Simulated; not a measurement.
# GdBeF6, PBE: a self-consistent calculation at fixed positions

Program: an electronic-structure code (development build), plane waves with its own PAW datasets. The cell is a slab in vacuum. It was generated, and needn't be a real material.

## Input

Lengths are in Å, energies in eV and positions fractional. Keys for the starting density, mixing and convergence are left out.

```yaml
crystal:
  lattice:
    - [5.135991, 0.0, 0.0]
    - [2.550752, 4.477252, 0.0]
    - [0.0, 0.0, 15.292259]
  atoms:
    - { symbol: Gd, position: [0.268906, 0.30637, 0.1853] }
    - { symbol: Be, position: [0.922929, 0.954299, 0.033942] }
    - { symbol: F, position: [0.909536, 0.3729, 0.274091] }
    - { symbol: F, position: [0.626108, 0.93338, 0.261766] }
    - { symbol: F, position: [0.335522, 0.61634, 0.279159] }
    - { symbol: F, position: [0.663601, 0.272766, 0.096841] }
    - { symbol: F, position: [0.964221, 0.665799, 0.109727] }
    - { symbol: F, position: [0.233114, 8.9e-05, 0.107427] }
kpoints:
  mp_grid: { grid: [4, 4, 1], shift: [0.5, 0.5, 0.0] }
magnetization:
  spin_polarized: false
scf:
  occupations: { method: fermi_dirac }
  lower_state_search: "off"
hamiltonian:
  pseudopotentials: { kind: paw }
  xc: pbe
basis:
  ecutwfc: 420
```

## Result

- Free energy: -14269.5796 eV per cell, -1783.6974 eV per atom (its zero depends on the PAW datasets)
- Energy extrapolated to zero smearing: -14269.1642 eV per cell
- Valence electrons: 62
- k-points at the start of the run: 8
- Spin: not polarised

Electrons near each atom are the smooth valence density's integral over a sphere (radii in Å: Gd 1.40, Be 1.31, F 0.96). The spheres may overlap, only waves up to 11 Å⁻¹ are summed, and the values aren't ionic charges.

| Atom | Electrons |
|---|---|
| Gd 1 | 15.92 |
| Be 2 | 1.61 |
| F 3 | 6.54 |
| F 4 | 6.54 |
| F 5 | 6.51 |
| F 6 | 6.66 |
| F 7 | 6.71 |
| F 8 | 6.70 |

Long-wave Fourier components of the smooth valence density, as its integral over the cell times exp(-iG·r), in electrons:

| h k l | d, Å | Re | Im |
|---|---|---|---|
| 0 0 1 | 15.292 | 22.1 | -50.0 |
| 0 0 2 | 7.646 | -24.2 | -26.4 |
| 0 0 3 | 5.097 | -12.5 | 3.87 |
| 0 1 0 | 4.477 | -5.03 | -10.9 |
| 1 0 0 | 4.463 | 0.26 | -9.87 |
| 1 1 0 | 4.448 | -10.3 | 5.33 |
| 0 1 1 | 4.297 | -7.51 | -0.17 |
| 0 1 -1 | 4.297 | 10.8 | -11.7 |
| 1 0 1 | 4.284 | -6.67 | -2.94 |
| 1 0 -1 | 4.284 | 11.9 | -5.19 |
| 1 1 1 | 4.271 | 1.42 | 14.6 |
| 1 1 -1 | 4.271 | -6.71 | -6.90 |
| 0 1 2 | 3.864 | -2.80 | 3.58 |
| 0 1 -2 | 3.864 | 16.0 | 6.28 |

This state isn't known to be the ground state.
